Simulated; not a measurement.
# La2I4, a composed functional: a self-consistent calculation at fixed positions

Program: an electronic-structure code (development build), plane waves with its own PAW datasets. The cell is a known structure type with other elements put in, at an estimated volume, with no exact symmetry. It was generated, and needn't be a real material.

## Input

Lengths are in Å, energies in eV and positions fractional. Keys for the starting density, mixing and convergence are left out.

```yaml
crystal:
  lattice:
    - [-2.1305345, 2.10031075, 7.1481971]
    - [3.94670496, -0.04856892, -0.07462014]
    - [-0.09713886, 7.91355131, 0.10964633]
  atoms:
    - { symbol: La, position: [0.005627, 0.98262, 7.5e-05] }
    - { symbol: La, position: [0.002746, 0.975037, 0.49741] }
    - { symbol: I, position: [0.717361, 0.371514, 0.324722] }
    - { symbol: I, position: [0.730693, 0.355555, 0.820433] }
    - { symbol: I, position: [0.280969, 0.645484, 0.189617] }
    - { symbol: I, position: [0.271316, 0.663105, 0.683392] }
kpoints:
  mp_grid: { grid: [3, 5, 3], shift: [0.5, 0.5, 0.0] }
magnetization:
  spin_polarized: false
scf:
  occupations: { method: fermi_dirac }
  lower_state_search: "off"
hamiltonian:
  pseudopotentials: { kind: paw }
  xc: { exchange: { b88: 0.33, rpw86: 0.67 }, correlation: lyp }
basis:
  ecutwfc: 420
```

## Result

- Free energy: -42794.7236 eV per cell, -7132.4539 eV per atom (its zero depends on the PAW datasets)
- Energy extrapolated to zero smearing: -42794.6702 eV per cell
- Valence electrons: 90
- k-points at the start of the run: 23
- Spin: not polarised

Electrons near each atom are the smooth valence density's integral over a sphere (radii in Å: La 1.40, I 1.40). The spheres may overlap, only waves up to 11 Å⁻¹ are summed, and the values aren't ionic charges.

| Atom | Electrons |
|---|---|
| La 1 | 8.20 |
| La 2 | 8.21 |
| I 3 | 15.15 |
| I 4 | 15.16 |
| I 5 | 15.15 |
| I 6 | 15.16 |

Long-wave Fourier components of the smooth valence density, as its integral over the cell times exp(-iG·r), in electrons:

| h k l | d, Å | Re | Im |
|---|---|---|---|
| 0 0 1 | 7.565 | -0.93 | -0.20 |
| 1 0 0 | 7.078 | 7.66 | -0.46 |
| 1 0 1 | 6.144 | -0.11 | 1.95 |
| 1 0 -1 | 4.546 | 0.69 | -1.45 |
| 1 -1 0 | 3.836 | -22.0 | -3.64 |
| 1 0 2 | 3.836 | -19.7 | 1.63 |
| 0 0 2 | 3.783 | -20.6 | 2.00 |
| 0 1 0 | 3.763 | -18.5 | 3.13 |
| 2 0 1 | 3.641 | 0.23 | 0.09 |
| 1 -1 1 | 3.556 | 0.61 | -1.55 |
| 2 0 0 | 3.539 | -33.1 | -0.51 |
| 0 1 1 | 3.461 | 0.68 | 0.69 |
| 1 -1 -1 | 3.301 | 0.00 | 3.80 |
| 0 1 -1 | 3.284 | 0.14 | -2.52 |

This state isn't known to be the ground state.
